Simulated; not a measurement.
# Sc2Rh2, a composed functional: a self-consistent calculation at fixed positions

Program: an electronic-structure code (development build), plane waves with its own PAW datasets. The cell is a slab in vacuum. It was generated, and needn't be a real material.

## Input

Lengths are in Å, energies in eV and positions fractional. Keys for the starting density, mixing and convergence are left out.

```yaml
crystal:
  lattice:
    - [3.221299, 0.0, 0.0]
    - [-6.4e-05, -4.555229, 0.0]
    - [0.0, 0.0, 12.959933]
  atoms:
    - { symbol: Sc, position: [0.501053, 0.246983, 0.095919] }
    - { symbol: Sc, position: [0.513897, 0.756049, 0.267579] }
    - { symbol: Rh, position: [0.004575, 0.747669, 0.089268], spin: 1.0 }
    - { symbol: Rh, position: [0.997162, 0.246755, 0.266278], spin: 1.0 }
kpoints:
  mp_grid: { grid: [6, 4, 1], shift: [0.0, 0.5, 0.0] }
magnetization:
  spin_polarized: true
scf:
  occupations: { method: fermi_dirac }
hamiltonian:
  pseudopotentials: { kind: paw }
  xc: { exchange: { rpbe: 0.26, b88: 0.74 }, correlation: pbe }
basis:
  ecutwfc: 420
```

## Result

- Free energy: -17117.7436 eV per cell, -4279.4359 eV per atom (its zero depends on the PAW datasets)
- Energy extrapolated to zero smearing: -17117.7187 eV per cell
- Valence electrons: 56
- k-points at the start of the run: 12
- Spin: collinear, with every site's spin moment under 0.01 μB

Electrons near each atom are the smooth valence density's integral over a sphere (radii in Å: Sc 1.40, Rh 1.40). The spheres may overlap, only waves up to 11 Å⁻¹ are summed, and the values aren't ionic charges.

| Atom | Electrons |
|---|---|
| Sc 1 | 9.61 |
| Sc 2 | 9.58 |
| Rh 3 | 16.17 |
| Rh 4 | 16.21 |

Long-wave Fourier components of the smooth valence density, as the integral over the cell of the density times exp(-iG·r), in electrons:

| h k l | d, Å | Re | Im |
|---|---|---|---|
| 0 0 1 | 12.960 | 19.9 | -41.8 |
| 0 0 2 | 6.480 | -14.3 | -17.6 |
| 0 1 0 | 4.555 | 0.56 | -0.02 |
| 0 0 3 | 4.320 | 3.00 | -0.68 |
| 0 1 1 | 4.298 | -2.99 | 4.87 |
| 0 1 -1 | 4.298 | 2.78 | 6.01 |
| 0 1 2 | 3.727 | 4.78 | 8.02 |
| 0 1 -2 | 3.727 | -5.92 | 7.73 |
| 0 0 4 | 3.240 | 4.38 | -20.7 |
| 1 0 0 | 3.221 | 9.54 | 0.51 |
| 0 1 3 | 3.135 | 9.16 | -0.42 |
| 0 1 -3 | 3.135 | -8.88 | -1.42 |
| 1 0 1 | 3.126 | 4.24 | -7.18 |
| 1 0 -1 | 3.126 | 3.00 | 6.54 |

This state isn't known to be the ground state.
